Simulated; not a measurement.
# K2ScF6Na, r2SCAN: a self-consistent calculation at fixed positions

Program: an electronic-structure code (development build), plane waves with its own PAW datasets. The cell matches entry 4344485 of the Crystallography Open Database, at 0.984 times its volume per atom.

## Input

Lengths are in Å, energies in eV and positions fractional. Keys for the starting density, mixing and convergence are left out.

```yaml
crystal:
  lattice:
    - [0.0, 4.213467, 4.213467]
    - [4.213467, 0.0, 4.213467]
    - [4.213467, 4.213467, 0.0]
  atoms:
    - { symbol: K, position: [0.25, 0.25, 0.25] }
    - { symbol: K, position: [0.75, 0.75, 0.75] }
    - { symbol: Sc, position: [0.0, 0.0, 0.0] }
    - { symbol: F, position: [0.7658, 0.2342, 0.2342] }
    - { symbol: F, position: [0.2342, 0.7658, 0.2342] }
    - { symbol: F, position: [0.2342, 0.7658, 0.7658] }
    - { symbol: F, position: [0.7658, 0.2342, 0.7658] }
    - { symbol: F, position: [0.2342, 0.2342, 0.7658] }
    - { symbol: F, position: [0.7658, 0.7658, 0.2342] }
    - { symbol: Na, position: [0.5, 0.5, 0.5] }
kpoints:
  mp_grid: { grid: [4, 4, 4], shift: [0.0, 0.0, 0.0] }
magnetization:
  spin_polarized: false
scf:
  occupations: { method: gaussian, width: 0.1664 }
  lower_state_search: "off"
hamiltonian:
  pseudopotentials: { kind: paw }
  xc: r2scan
basis:
  ecutwfc: 500
```

## Result

- Free energy: -11591.0281 eV per cell, -1159.1028 eV per atom (its zero depends on the PAW datasets)
- Energy extrapolated to zero smearing: -11591.0281 eV per cell
- Valence electrons: 80
- k-points at the start of the run: 8
- Spin: not polarised

Electrons near each atom are the smooth valence density's integral over a sphere (radii in Å: K 1.40, Sc 1.40, F 0.96, Na 1.40). The spheres may overlap, only waves up to 11 Å⁻¹ are summed, and the values aren't ionic charges.

| Atom | Electrons |
|---|---|
| K 1 | 7.79 |
| K 2 | 7.79 |
| Sc 3 | 10.50 |
| F 4 | 6.77 |
| F 5 | 6.77 |
| F 6 | 6.77 |
| F 7 | 6.77 |
| F 8 | 6.77 |
| F 9 | 6.77 |
| Na 10 | 8.52 |

Long-wave Fourier components of the smooth valence density, as its integral over the cell times exp(-iG·r), in electrons:

| h k l | d, Å | Re | Im |
|---|---|---|---|
| 0 0 1 | 4.865 | 4.47 | 0.00 |
| 0 1 0 | 4.865 | 4.47 | 0.00 |
| 1 0 0 | 4.865 | 4.47 | 0.00 |
| 1 1 1 | 4.865 | 4.47 | 0.00 |
| 0 1 1 | 4.213 | 15.4 | 0.00 |
| 1 0 1 | 4.213 | 15.4 | 0.00 |
| 1 1 0 | 4.213 | 15.4 | 0.00 |
| 0 1 -1 | 2.979 | 12.3 | 0.00 |
| 1 0 -1 | 2.979 | 12.3 | 0.00 |
| 1 1 2 | 2.979 | 12.3 | 0.00 |
| 1 -1 0 | 2.979 | 12.3 | 0.00 |
| 1 2 1 | 2.979 | 12.3 | 0.00 |
| 2 1 1 | 2.979 | 12.3 | 0.00 |
| 0 1 2 | 2.541 | -1.75 | 0.00 |

This state isn't known to be the ground state.
